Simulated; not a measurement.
# CH3Cl, r2SCAN: a self-consistent calculation at fixed positions

Program: an electronic-structure code (development build), plane waves with its own PAW datasets. The system is an isolated atom, molecule or cluster in a periodic box.

## Input

Lengths are in Å, energies in eV and positions fractional. Keys for the starting density, mixing and convergence are left out.

```yaml
crystal:
  lattice:
    - [13.035932, 0.0, 0.0]
    - [0.0, 12.835732, 0.0]
    - [0.0, 0.0, 13.501913]
  atoms:
    - { symbol: C, position: [0.501450349, 0.519279084, 0.546658815] }
    - { symbol: H, position: [0.433578766, 0.557846578, 0.581384976] }
    - { symbol: Cl, position: [0.482201305, 0.505309413, 0.418615024] }
    - { symbol: H, position: [0.566421234, 0.55965866, 0.566554112] }
    - { symbol: H, position: [0.503836219, 0.44034134, 0.575023671] }
kpoints:
  mp_grid: { grid: [1, 1, 1], shift: [0.0, 0.0, 0.0] }
magnetization:
  spin_polarized: false
scf:
  occupations: { method: fixed }
  lower_state_search: "off"
hamiltonian:
  pseudopotentials: { kind: paw }
  xc: r2scan
basis:
  ecutwfc: 500
```

## Result

- Free energy: -1384.1514 eV per cell, -276.8303 eV per atom (its zero depends on the PAW datasets)
- Valence electrons: 14
- k-points at the start of the run: 1
- Spin: not polarised

Electrons near each atom are the smooth valence density's integral over a sphere (radii in Å: C 1.06, H 0.66, Cl 1.28). The spheres may overlap, only waves up to 11 Å⁻¹ are summed, and the values aren't ionic charges.

| Atom | Electrons |
|---|---|
| C 1 | 4.56 |
| H 2 | 0.85 |
| Cl 3 | 6.38 |
| H 4 | 0.96 |
| H 5 | 0.89 |

Long-wave Fourier components of the smooth valence density, as its integral over the cell times exp(-iG·r), in electrons:

| h k l | d, Å | Re | Im |
|---|---|---|---|
| 0 0 1 | 13.502 | -12.2 | -1.03 |
| 1 0 0 | 13.036 | -13.3 | -0.71 |
| 0 1 0 | 12.836 | -13.3 | 1.02 |
| 1 0 1 | 9.378 | 11.3 | 1.58 |
| 1 0 -1 | 9.378 | 12.0 | -0.41 |
| 0 1 1 | 9.303 | 11.5 | 0.12 |
| 0 1 -1 | 9.303 | 11.8 | -1.94 |
| 1 1 0 | 9.146 | 12.7 | -0.26 |
| 1 -1 0 | 9.146 | 12.7 | 1.63 |
| 1 1 1 | 7.572 | -10.6 | -0.71 |
| 1 1 -1 | 7.572 | -11.6 | 1.27 |
| 1 -1 1 | 7.572 | -10.9 | -2.40 |
| 1 -1 -1 | 7.572 | -11.3 | -0.42 |
| 0 0 2 | 6.751 | 7.77 | 1.27 |

This state isn't known to be the ground state.
